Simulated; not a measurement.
# Cs2NaCl6V, PBE: a self-consistent calculation at fixed positions

Program: an electronic-structure code (development build), plane waves with its own PAW datasets. The cell is a crystal's, with a point defect. It was generated, and needn't be a real material.

## Input

Lengths are in Å, energies in eV and positions fractional. Keys for the starting density, mixing and convergence are left out.

```yaml
crystal:
  lattice:
    - [0.014292, 5.138463, 5.174277]
    - [5.123147, 0.002463, 5.186106]
    - [5.100453, 5.127597, 0.025157]
  atoms:
    - { symbol: Cs, position: [0.235771, 0.266507, 0.242247] }
    - { symbol: Cs, position: [0.768119, 0.730907, 0.742306] }
    - { symbol: Na, position: [0.534608, 0.496591, 0.489524] }
    - { symbol: Cl, position: [0.989417, 0.97671, 0.032915] }
    - { symbol: Cl, position: [0.232339, 0.754242, 0.761301] }
    - { symbol: Cl, position: [0.758938, 0.235402, 0.771784] }
    - { symbol: Cl, position: [0.803477, 0.213719, 0.209685] }
    - { symbol: Cl, position: [0.229494, 0.794426, 0.22693] }
    - { symbol: Cl, position: [0.755512, 0.792646, 0.23012] }
    - { symbol: V, position: [0.19375, 0.236071, 0.790366] }
kpoints:
  mp_grid: { grid: [3, 3, 3], shift: [0.0, 0.0, 0.0] }
magnetization:
  spin_polarized: false
scf:
  occupations: { method: cold, width: 0.0323 }
  lower_state_search: "off"
hamiltonian:
  pseudopotentials: { kind: paw }
  xc: pbe
basis:
  ecutwfc: 420
```

## Result

- Free energy: -22218.1590 eV per cell, -2221.8159 eV per atom (its zero depends on the PAW datasets)
- Energy extrapolated to zero smearing: -22218.1573 eV per cell
- Valence electrons: 82
- k-points at the start of the run: 14
- Spin: not polarised

Electrons near each atom are the smooth valence density's integral over a sphere (radii in Å: Cs 1.40, Na 1.40, Cl 1.28, V 1.40). The spheres may overlap, only waves up to 11 Å⁻¹ are summed, and the values aren't ionic charges.

| Atom | Electrons |
|---|---|
| Cs 1 | 6.69 |
| Cs 2 | 6.69 |
| Na 3 | 8.35 |
| Cl 4 | 6.51 |
| Cl 5 | 6.18 |
| Cl 6 | 6.21 |
| Cl 7 | 6.29 |
| Cl 8 | 6.25 |
| Cl 9 | 6.33 |
| V 10 | 11.67 |

Long-wave Fourier components of the smooth valence density, as the integral over the cell of the density times exp(-iG·r), in electrons:

| h k l | d, Å | Re | Im |
|---|---|---|---|
| 1 1 1 | 5.945 | 2.31 | -3.85 |
| 0 1 0 | 5.941 | 2.37 | -4.75 |
| 1 0 0 | 5.923 | 6.92 | -2.77 |
| 0 0 1 | 5.906 | 4.66 | 3.56 |
| 1 1 0 | 5.168 | 8.41 | -4.14 |
| 1 0 1 | 5.132 | 17.8 | -1.44 |
| 0 1 1 | 5.104 | 18.2 | -5.92 |
| 2 1 1 | 3.646 | 6.67 | -5.99 |
| 1 2 1 | 3.645 | 6.59 | -3.28 |
| 0 1 -1 | 3.637 | 6.77 | 0.14 |
| 1 -1 0 | 3.622 | 15.9 | 1.93 |
| 1 0 -1 | 3.619 | 7.87 | -4.21 |
| 1 1 2 | 3.616 | 16.0 | -2.40 |
| 2 2 1 | 3.119 | -10.4 | 6.41 |

This state isn't known to be the ground state.
